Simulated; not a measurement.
# H4Al4Sr2, r2SCAN: a self-consistent calculation at fixed positions

Program: an electronic-structure code (development build), plane waves with its own PAW datasets. The cell is a slab in vacuum. It was generated, and needn't be a real material.

## Input

Lengths are in Å, energies in eV and positions fractional. Keys for the starting density, mixing and convergence are left out.

```yaml
crystal:
  lattice:
    - [4.65484, 0.0, 0.0]
    - [0.020505, 4.853258, 0.0]
    - [0.0, 0.0, 23.67392517]
  atoms:
    - { symbol: H, position: [0.573988, 0.094496, 0.41524994] }
    - { symbol: H, position: [0.084584, 0.102299, 0.59148286] }
    - { symbol: H, position: [0.107102, 0.920106, 0.47174299] }
    - { symbol: H, position: [0.553016, 0.878218, 0.64095519] }
    - { symbol: Al, position: [0.586116, 0.459979, 0.41586102] }
    - { symbol: Al, position: [0.101222, 0.479322, 0.58777272] }
    - { symbol: Al, position: [0.094263, 0.527552, 0.46617359] }
    - { symbol: Al, position: [0.578401, 0.545559, 0.63778983] }
    - { symbol: Sr, position: [0.120184, 0.988667, 0.35904481] }
    - { symbol: Sr, position: [0.608721, 0.991057, 0.52696015] }
kpoints:
  mp_grid: { grid: [4, 4, 1], shift: [0.0, 0.5, 0.0] }
magnetization:
  spin_polarized: false
scf:
  occupations: { method: fermi_dirac }
  lower_state_search: "off"
hamiltonian:
  pseudopotentials: { kind: paw }
  xc: r2scan
efield:
  axis: 3
  dipole_correction: true
basis:
  ecutwfc: 500
```

## Result

- Free energy: -9335.3082 eV per cell, -933.5308 eV per atom (its zero depends on the PAW datasets)
- Energy extrapolated to zero smearing: -9335.2814 eV per cell
- Valence electrons: 36
- k-points at the start of the run: 8
- Spin: not polarised

Electrons near each atom are the smooth valence density's integral over a sphere (radii in Å: H 0.66, Al 1.40, Sr 1.40). The spheres may overlap, only waves up to 11 Å⁻¹ are summed, and the values aren't ionic charges.

| Atom | Electrons |
|---|---|
| H 1 | 0.66 |
| H 2 | 0.62 |
| H 3 | 0.63 |
| H 4 | 0.69 |
| Al 5 | 2.04 |
| Al 6 | 2.01 |
| Al 7 | 2.00 |
| Al 8 | 2.01 |
| Sr 9 | 7.93 |
| Sr 10 | 7.95 |

Long-wave Fourier components of the smooth valence density, as its integral over the cell times exp(-iG·r), in electrons:

| h k l | d, Å | Re | Im |
|---|---|---|---|
| 0 0 1 | 23.674 | -29.0 | -3.61 |
| 0 0 2 | 11.837 | 13.2 | 3.74 |
| 0 0 3 | 7.891 | 0.66 | -0.10 |
| 0 0 4 | 5.918 | -5.39 | -4.54 |
| 0 1 0 | 4.853 | 10.3 | 0.98 |
| 0 1 1 | 4.754 | -8.65 | -4.83 |
| 0 1 -1 | 4.754 | -7.83 | 3.54 |
| 0 0 5 | 4.735 | 1.67 | 7.00 |
| 1 0 0 | 4.655 | -0.68 | -0.90 |
| 1 0 1 | 4.567 | -2.16 | -4.69 |
| 1 0 -1 | 4.567 | 5.45 | 3.87 |
| 0 1 2 | 4.490 | 4.20 | 4.38 |
| 0 1 -2 | 4.490 | 3.23 | -4.42 |
| 1 0 2 | 4.332 | 1.16 | 8.65 |

This state isn't known to be the ground state.
